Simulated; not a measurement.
# Pt2HoGe2, PBE: a self-consistent calculation at fixed positions

Program: an electronic-structure code (development build), plane waves with its own PAW datasets. The cell is a known structure type with other elements put in, then strained and with its atoms displaced. It was generated, and needn't be a real material.

## Input

Lengths are in Å, energies in eV and positions fractional. Keys for the starting density, mixing and convergence are left out.

```yaml
crystal:
  lattice:
    - [-0.02525, 4.112923, -0.039595]
    - [4.050468, -0.02525, -0.016714]
    - [2.032354, 2.090613, -4.920187]
  atoms:
    - { symbol: Pt, position: [0.700495, 0.220331, 0.504992] }
    - { symbol: Pt, position: [0.255395, 0.720133, 0.520125] }
    - { symbol: Ho, position: [0.015136, 0.99518, 0.992979] }
    - { symbol: Ge, position: [0.345852, 0.372655, 0.27253] }
    - { symbol: Ge, position: [0.618588, 0.587958, 0.762866] }
kpoints:
  mp_grid: { grid: [5, 5, 4], shift: [0.5, 0.5, 0.5] }
magnetization:
  spin_polarized: false
scf:
  occupations: { method: fermi_dirac }
  lower_state_search: "off"
hamiltonian:
  pseudopotentials: { kind: paw }
  xc: pbe
basis:
  ecutwfc: 420
```

## Result

- Free energy: -44955.2380 eV per cell, -8991.0476 eV per atom (its zero depends on the PAW datasets)
- Energy extrapolated to zero smearing: -44954.8842 eV per cell
- Valence electrons: 85
- k-points at the start of the run: 50
- Spin: not polarised

Electrons near each atom are the smooth valence density's integral over a sphere (radii in Å: Pt 1.40, Ho 1.40, Ge 1.40). The spheres may overlap, only waves up to 11 Å⁻¹ are summed, and the values aren't ionic charges.

| Atom | Electrons |
|---|---|
| Pt 1 | 17.50 |
| Pt 2 | 17.51 |
| Ho 3 | 19.07 |
| Ge 4 | 13.85 |
| Ge 5 | 13.75 |

Long-wave Fourier components of the smooth valence density, as its integral over the cell times exp(-iG·r), in electrons:

| h k l | d, Å | Re | Im |
|---|---|---|---|
| 0 0 1 | 4.891 | -12.7 | 3.17 |
| 1 0 1 | 3.817 | 5.30 | -0.48 |
| 1 0 0 | 3.765 | -3.04 | -3.70 |
| 0 1 1 | 3.753 | 1.24 | 0.85 |
| 0 1 0 | 3.731 | -1.28 | -1.63 |
| 1 -1 0 | 2.904 | 11.1 | -0.88 |
| 1 1 1 | 2.868 | 12.1 | -2.95 |
| 1 0 2 | 2.579 | 19.5 | -1.35 |
| 0 1 2 | 2.550 | 27.8 | 0.06 |
| 1 0 -1 | 2.531 | 27.1 | 1.81 |
| 0 1 -1 | 2.530 | 23.7 | 2.69 |
| 1 -1 1 | 2.505 | 31.7 | -3.49 |
| 1 1 2 | 2.495 | 27.0 | 3.15 |
| 1 -1 -1 | 2.489 | 25.5 | -1.81 |

This state isn't known to be the ground state.
